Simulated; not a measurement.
# Ba2S6Hf2, a composed functional: a self-consistent calculation at fixed positions

Program: an electronic-structure code (development build), plane waves with its own PAW datasets. The cell is a known structure type with other elements put in, then strained and with its atoms displaced. It was generated, and needn't be a real material.

## Input

Lengths are in Å, energies in eV and positions fractional. Keys for the starting density, mixing and convergence are left out.

```yaml
crystal:
  lattice:
    - [6.671083, -0.005101, -0.017737]
    - [-3.339959, 5.871678, 0.079003]
    - [-0.014882, 0.067948, 5.998944]
  atoms:
    - { symbol: Ba, position: [0.349912, 0.685535, 0.761756] }
    - { symbol: Ba, position: [0.659147, 0.307446, 0.267899] }
    - { symbol: S, position: [0.135372, 0.358947, 0.273478] }
    - { symbol: S, position: [0.843914, 0.192592, 0.732141] }
    - { symbol: S, position: [0.675721, 0.818969, 0.247298] }
    - { symbol: S, position: [0.81756, 0.636276, 0.759378] }
    - { symbol: S, position: [0.17298, 0.797966, 0.275312] }
    - { symbol: S, position: [0.316069, 0.168823, 0.757417] }
    - { symbol: Hf, position: [0.963257, 0.995154, 0.014361] }
    - { symbol: Hf, position: [0.976043, 0.948542, 0.518303] }
kpoints:
  mp_grid: { grid: [3, 3, 3], shift: [0.5, 0.0, 0.5] }
magnetization:
  spin_polarized: false
scf:
  occupations: { method: fermi_dirac }
  lower_state_search: "off"
hamiltonian:
  pseudopotentials: { kind: paw }
  xc:
    exchange: { pbe: { weight: 1.0, kappa: 1.131, mu: 0.2744 } }
    correlation: lyp
basis:
  ecutwfc: 420
```

## Result

- Free energy: -49115.9746 eV per cell, -4911.5975 eV per atom (its zero depends on the PAW datasets)
- Energy extrapolated to zero smearing: -49115.9693 eV per cell
- Valence electrons: 108
- k-points at the start of the run: 14
- Spin: not polarised

Electrons near each atom are the smooth valence density's integral over a sphere (radii in Å: Ba 1.40, S 1.32, Hf 1.40). The spheres may overlap, only waves up to 11 Å⁻¹ are summed, and the values aren't ionic charges.

| Atom | Electrons |
|---|---|
| Ba 1 | 7.33 |
| Ba 2 | 7.34 |
| S 3 | 5.39 |
| S 4 | 5.49 |
| S 5 | 5.79 |
| S 6 | 5.56 |
| S 7 | 5.43 |
| S 8 | 5.50 |
| Hf 9 | 24.25 |
| Hf 10 | 24.28 |

Long-wave Fourier components of the smooth valence density, as its integral over the cell times exp(-iG·r), in electrons:

| h k l | d, Å | Re | Im |
|---|---|---|---|
| 0 0 1 | 5.998 | -1.71 | 0.67 |
| 0 1 0 | 5.868 | 40.6 | 7.90 |
| 1 -1 0 | 5.803 | 39.6 | 1.84 |
| 1 0 0 | 5.796 | 43.0 | 9.16 |
| 0 1 1 | 4.244 | -1.00 | -4.00 |
| 1 -1 -1 | 4.204 | 1.25 | 5.26 |
| 1 0 1 | 4.183 | 1.55 | 1.32 |
| 1 0 -1 | 4.153 | -3.83 | 1.77 |
| 0 1 -1 | 4.146 | 3.19 | -5.22 |
| 1 -1 1 | 4.138 | 0.72 | 10.0 |
| 1 -2 0 | 3.377 | 37.1 | -6.75 |
| 1 1 0 | 3.372 | 36.1 | 11.7 |
| 2 -1 0 | 3.336 | 36.8 | 9.20 |
| 0 0 2 | 2.999 | 11.0 | -4.30 |

This state isn't known to be the ground state.
